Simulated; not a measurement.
# Cl11Hf2Fe2, a composed functional: a self-consistent calculation at fixed positions

Program: an electronic-structure code (development build), plane waves with its own PAW datasets. The cell is a crystal's, with a point defect. It was generated, and needn't be a real material.

## Input

Lengths are in Å, energies in eV and positions fractional. Keys for the starting density, mixing and convergence are left out.

```yaml
crystal:
  lattice:
    - [3.51531, 5.458253, 0.071884]
    - [-2.918247, 5.113539, 0.03401]
    - [0.071106, 0.114782, 11.487775]
  atoms:
    - { symbol: Cl, position: [0.343083, 0.981602, 0.625996] }
    - { symbol: Cl, position: [0.685057, 0.329353, 0.634946] }
    - { symbol: Cl, position: [0.978534, 0.687885, 0.630967] }
    - { symbol: Cl, position: [0.993687, 0.334401, 0.874558] }
    - { symbol: Cl, position: [0.326359, 0.682217, 0.867444] }
    - { symbol: Cl, position: [0.660301, 0.028672, 0.367331] }
    - { symbol: Cl, position: [0.289406, 0.679949, 0.366135] }
    - { symbol: Cl, position: [0.016631, 0.30969, 0.371432] }
    - { symbol: Cl, position: [0.315939, 0.003501, 0.123726] }
    - { symbol: Cl, position: [0.016091, 0.674557, 0.127717] }
    - { symbol: Cl, position: [0.666012, 0.311505, 0.130784] }
    - { symbol: Hf, position: [0.668843, 0.652079, 0.762861] }
    - { symbol: Hf, position: [0.348236, 0.318484, 0.244399] }
    - { symbol: Fe, position: [0.98763, 0.997077, 0.749305] }
    - { symbol: Fe, position: [0.005933, 0.009433, 0.257093] }
kpoints:
  mp_grid: { grid: [3, 4, 2], shift: [0.5, 0.0, 0.5] }
magnetization:
  spin_polarized: false
scf:
  occupations: { method: fermi_dirac }
  lower_state_search: "off"
hamiltonian:
  pseudopotentials: { kind: paw }
  xc: { exchange: { slater: 0.54, rpw86: 0.46 }, correlation: pbe }
total_charge: 1
basis:
  ecutwfc: 420
```

## Result

- Free energy: -51697.1933 eV per cell, -3446.4796 eV per atom (its zero depends on the PAW datasets)
- Energy extrapolated to zero smearing: -51696.9462 eV per cell
- Valence electrons: 160
- k-points at the start of the run: 12
- Spin: not polarised

Electrons near each atom are the smooth valence density's integral over a sphere (radii in Å: Cl 1.28, Hf 1.40, Fe 1.40). The spheres may overlap, only waves up to 11 Å⁻¹ are summed, and the values aren't ionic charges.

| Atom | Electrons |
|---|---|
| Cl 1 | 6.09 |
| Cl 2 | 6.17 |
| Cl 3 | 6.16 |
| Cl 4 | 6.16 |
| Cl 5 | 6.17 |
| Cl 6 | 6.16 |
| Cl 7 | 6.20 |
| Cl 8 | 6.19 |
| Cl 9 | 6.18 |
| Cl 10 | 6.14 |
| Cl 11 | 6.18 |
| Hf 12 | 23.80 |
| Hf 13 | 23.93 |
| Fe 14 | 15.23 |
| Fe 15 | 15.44 |

Long-wave Fourier components of the smooth valence density, as its integral over the cell times exp(-iG·r), in electrons:

| h k l | d, Å | Re | Im |
|---|---|---|---|
| 0 0 1 | 11.486 | -1.98 | -4.92 |
| 1 0 0 | 5.758 | 9.55 | -4.11 |
| 0 0 2 | 5.743 | -77.2 | -2.82 |
| 1 1 0 | 5.262 | 12.4 | -4.49 |
| 0 1 0 | 5.222 | 3.56 | -2.91 |
| 1 0 1 | 5.189 | -37.9 | 0.39 |
| 1 0 -1 | 5.107 | 36.8 | -5.86 |
| 1 1 1 | 4.819 | 41.3 | -1.46 |
| 0 1 1 | 4.756 | -45.7 | -7.08 |
| 0 1 -1 | 4.752 | 33.6 | 8.51 |
| 1 1 -1 | 4.749 | -40.4 | -6.47 |
| 1 0 2 | 4.107 | -2.76 | 1.52 |
| 1 0 -2 | 4.026 | -5.68 | -5.08 |
| 1 1 2 | 3.917 | -0.66 | 2.34 |

This state isn't known to be the ground state.
